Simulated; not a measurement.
# NC2H5O2, r2SCAN: a self-consistent calculation at fixed positions

Program: an electronic-structure code (development build), plane waves with its own PAW datasets. The cell is a crystal's, with a point defect. It was generated, and needn't be a real material. It carries a charge of +1 e.

## Input

Lengths are in Å, energies in eV and positions fractional. Keys for the starting density, mixing and convergence are left out.

```yaml
crystal:
  lattice:
    - [0.558906, 2.879542, 2.417873]
    - [2.249146, -3.145766, 2.450842]
    - [2.782716, 2.998659, -2.46178]
  atoms:
    - { symbol: "N", position: [0.466257, 0.031419, 0.925308] }
    - { symbol: C, position: [0.883234, 0.764972, 0.429174] }
    - { symbol: H, position: [0.616269, 0.724466, 0.690854] }
    - { symbol: O, position: [0.932608, 0.551191, 0.15231] }
    - { symbol: O, position: [0.066028, 0.019873, 0.492159] }
    - { symbol: H, position: [0.413652, 0.553088, 0.600159] }
    - { symbol: H, position: [0.75316, 0.605567, 0.796347] }
    - { symbol: H, position: [0.327784, 0.994709, 0.123823] }
    - { symbol: H, position: [0.292809, 0.118832, 0.85665] }
    - { symbol: C, position: [0.669483, 0.196483, 0.984286] }
kpoints:
  mp_grid: { grid: [5, 4, 4], shift: [0.5, 0.5, 0.5] }
magnetization:
  spin_polarized: false
scf:
  occupations: { method: cold, width: 0.0156 }
  lower_state_search: "off"
hamiltonian:
  pseudopotentials: { kind: paw }
  xc: r2scan
total_charge: 1
basis:
  ecutwfc: 500
```

## Result

- Free energy: -2090.6096 eV per cell, -209.0610 eV per atom (its zero depends on the PAW datasets)
- Energy extrapolated to zero smearing: -2090.6095 eV per cell
- Valence electrons: 29
- k-points at the start of the run: 40
- Spin: not polarised

Electrons near each atom are the smooth valence density's integral over a sphere (radii in Å: N 1.02, C 1.06, H 0.66, O 0.95). The spheres may overlap, only waves up to 11 Å⁻¹ are summed, and the values aren't ionic charges.

| Atom | Electrons |
|---|---|
| N 1 | 6.26 |
| C 2 | 5.31 |
| H 3 | 0.73 |
| O 4 | 5.86 |
| O 5 | 5.86 |
| H 6 | 0.53 |
| H 7 | 0.50 |
| H 8 | 0.83 |
| H 9 | 0.93 |
| C 10 | 5.01 |

Long-wave Fourier components of the smooth valence density, as the integral over the cell of the density times exp(-iG·r), in electrons:

| h k l | d, Å | Re | Im |
|---|---|---|---|
| 0 0 1 | 4.235 | 1.91 | -1.51 |
| 0 1 0 | 4.152 | 5.04 | 1.22 |
| 0 1 -1 | 3.859 | -4.47 | -8.76 |
| 1 0 0 | 3.696 | 4.34 | 2.84 |
| 1 0 1 | 3.127 | -5.52 | -4.08 |
| 1 -1 1 | 2.984 | -15.3 | -0.46 |
| 1 -1 0 | 2.776 | -1.43 | -7.32 |
| 1 1 0 | 2.746 | -4.25 | -1.13 |
| 1 0 -1 | 2.535 | -6.99 | 7.53 |
| 0 1 1 | 2.497 | -0.65 | 0.38 |
| 1 1 -1 | 2.437 | -7.26 | -0.30 |
| 0 1 -2 | 2.307 | 5.62 | -8.11 |
| 0 2 -1 | 2.267 | 0.79 | -1.38 |
| 1 -1 2 | 2.201 | 1.61 | -0.30 |

This state isn't known to be the ground state.
